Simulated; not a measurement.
# B2I6, r2SCAN: a self-consistent calculation at fixed positions

Program: an electronic-structure code (development build), plane waves with its own PAW datasets. The cell matches entry 1511188 of the Crystallography Open Database, at 1.008 times its volume per atom.

## Input

Lengths are in Å, energies in eV and positions fractional. Keys for the starting density, mixing and convergence are left out.

```yaml
crystal:
  lattice:
    - [7.009787, 0.0, 0.0]
    - [-3.504893, 6.070657, 0.0]
    - [0.0, 0.0, 7.384095]
  atoms:
    - { symbol: B, position: [0.3333, 0.6667, 0.25] }
    - { symbol: B, position: [0.6666, 0.3333, 0.75] }
    - { symbol: I, position: [0.0393, 0.357, 0.25] }
    - { symbol: I, position: [0.6823, 0.0393, 0.75] }
    - { symbol: I, position: [0.643, 0.6823, 0.25] }
    - { symbol: I, position: [0.9607, 0.643, 0.75] }
    - { symbol: I, position: [0.3177, 0.9607, 0.25] }
    - { symbol: I, position: [0.357, 0.3177, 0.75] }
kpoints:
  mp_grid: { grid: [3, 3, 3], shift: [0.0, 0.0, 0.0] }
magnetization:
  spin_polarized: false
scf:
  occupations: { method: fermi_dirac }
  lower_state_search: "off"
hamiltonian:
  pseudopotentials: { kind: paw }
  xc: r2scan
basis:
  ecutwfc: 500
```

## Result

- Free energy: -45482.0316 eV per cell, -5685.2539 eV per atom (its zero depends on the PAW datasets)
- Energy extrapolated to zero smearing: -45482.0316 eV per cell
- Valence electrons: 108
- k-points at the start of the run: 10
- Spin: not polarised

Electrons near each atom are the smooth valence density's integral over a sphere (radii in Å: B 1.15, I 1.40). The spheres may overlap, only waves up to 11 Å⁻¹ are summed, and the values aren't ionic charges.

| Atom | Electrons |
|---|---|
| B 1 | 2.82 |
| B 2 | 2.82 |
| I 3 | 15.15 |
| I 4 | 15.15 |
| I 5 | 15.15 |
| I 6 | 15.15 |
| I 7 | 15.15 |
| I 8 | 15.15 |

Long-wave Fourier components of the smooth valence density, as its integral over the cell times exp(-iG·r), in electrons:

| h k l | d, Å | Re | Im |
|---|---|---|---|
| 0 1 0 | 6.071 | -4.29 | 0.00 |
| 1 0 0 | 6.071 | -4.30 | 0.00 |
| 1 -1 0 | 6.071 | -4.30 | 0.00 |
| 0 1 1 | 4.689 | 13.5 | 0.00 |
| 0 1 -1 | 4.689 | -13.5 | 0.00 |
| 1 0 1 | 4.689 | -13.5 | 0.00 |
| 1 0 -1 | 4.689 | 13.5 | 0.00 |
| 1 -1 1 | 4.689 | 13.5 | 0.00 |
| 1 -1 -1 | 4.689 | -13.5 | 0.00 |
| 0 0 2 | 3.692 | -73.9 | 0.00 |
| 1 1 0 | 3.505 | -29.5 | 0.00 |
| 1 -2 0 | 3.505 | -29.5 | 0.00 |
| 2 -1 0 | 3.505 | -29.5 | 0.00 |
| 1 1 1 | 3.166 | -52.3 | 0.00 |

This state isn't known to be the ground state.
